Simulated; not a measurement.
# Tl4Br4, a composed functional: a self-consistent calculation at fixed positions

Program: an electronic-structure code (development build), plane waves with its own PAW datasets. The cell is strained, with displaced atoms. It was generated, and needn't be a real material.

## Input

Lengths are in Å, energies in eV and positions fractional. Keys for the starting density, mixing and convergence are left out.

```yaml
crystal:
  lattice:
    - [4.052499, 4.022591, -4.175932]
    - [-4.153565, 3.98217, 4.034445]
    - [4.05522, -0.121277, 4.057376]
  atoms:
    - { symbol: Tl, position: [0.001487, 0.990551, 0.99472] }
    - { symbol: Tl, position: [0.54693, 0.528225, 0.035235] }
    - { symbol: Tl, position: [0.795317, 0.283976, 0.609543] }
    - { symbol: Tl, position: [0.319848, 0.702881, 0.476522] }
    - { symbol: Br, position: [0.257049, 0.21383, 0.457532] }
    - { symbol: Br, position: [0.791898, 0.745897, 0.460757] }
    - { symbol: Br, position: [0.414777, 0.009453, 0.016865] }
    - { symbol: Br, position: [0.967014, 0.466908, 0.99016] }
kpoints:
  mp_grid: { grid: [3, 3, 3], shift: [0.0, 0.0, 0.5] }
magnetization:
  spin_polarized: false
scf:
  occupations: { method: fermi_dirac }
  lower_state_search: "off"
hamiltonian:
  pseudopotentials: { kind: paw }
  xc: { exchange: r2scan, correlation: pbe }
basis:
  ecutwfc: 500
```

## Result

- Free energy: -57003.1619 eV per cell, -7125.3952 eV per atom (its zero depends on the PAW datasets)
- Energy extrapolated to zero smearing: -57003.1619 eV per cell
- Valence electrons: 80
- k-points at the start of the run: 14
- Spin: not polarised

Electrons near each atom are the smooth valence density's integral over a sphere (radii in Å: Tl 1.40, Br 1.40). The spheres may overlap, only waves up to 11 Å⁻¹ are summed, and the values aren't ionic charges.

| Atom | Electrons |
|---|---|
| Tl 1 | 11.15 |
| Tl 2 | 11.13 |
| Tl 3 | 11.22 |
| Tl 4 | 11.11 |
| Br 5 | 6.08 |
| Br 6 | 6.10 |
| Br 7 | 6.10 |
| Br 8 | 6.18 |

Long-wave Fourier components of the smooth valence density, as its integral over the cell times exp(-iG·r), in electrons:

| h k l | d, Å | Re | Im |
|---|---|---|---|
| 1 0 0 | 6.609 | 0.83 | 1.71 |
| 0 1 0 | 6.565 | -3.98 | 0.85 |
| 1 -1 0 | 5.804 | 3.22 | -0.35 |
| 0 0 1 | 5.733 | 2.50 | 0.10 |
| 1 0 -1 | 4.408 | 8.84 | -2.30 |
| 0 1 -1 | 4.394 | -3.58 | -1.32 |
| 1 0 1 | 4.257 | -4.53 | 7.52 |
| 0 1 1 | 4.246 | 10.9 | -0.41 |
| 1 -1 -1 | 4.079 | 15.3 | 0.23 |
| 1 -1 1 | 4.078 | 14.1 | -16.4 |
| 1 1 0 | 4.000 | 16.8 | -12.4 |
| 2 -1 0 | 3.493 | 3.97 | 0.41 |
| 1 -2 0 | 3.474 | 9.08 | -8.54 |
| 1 1 -1 | 3.348 | 0.58 | -6.05 |

This state isn't known to be the ground state.
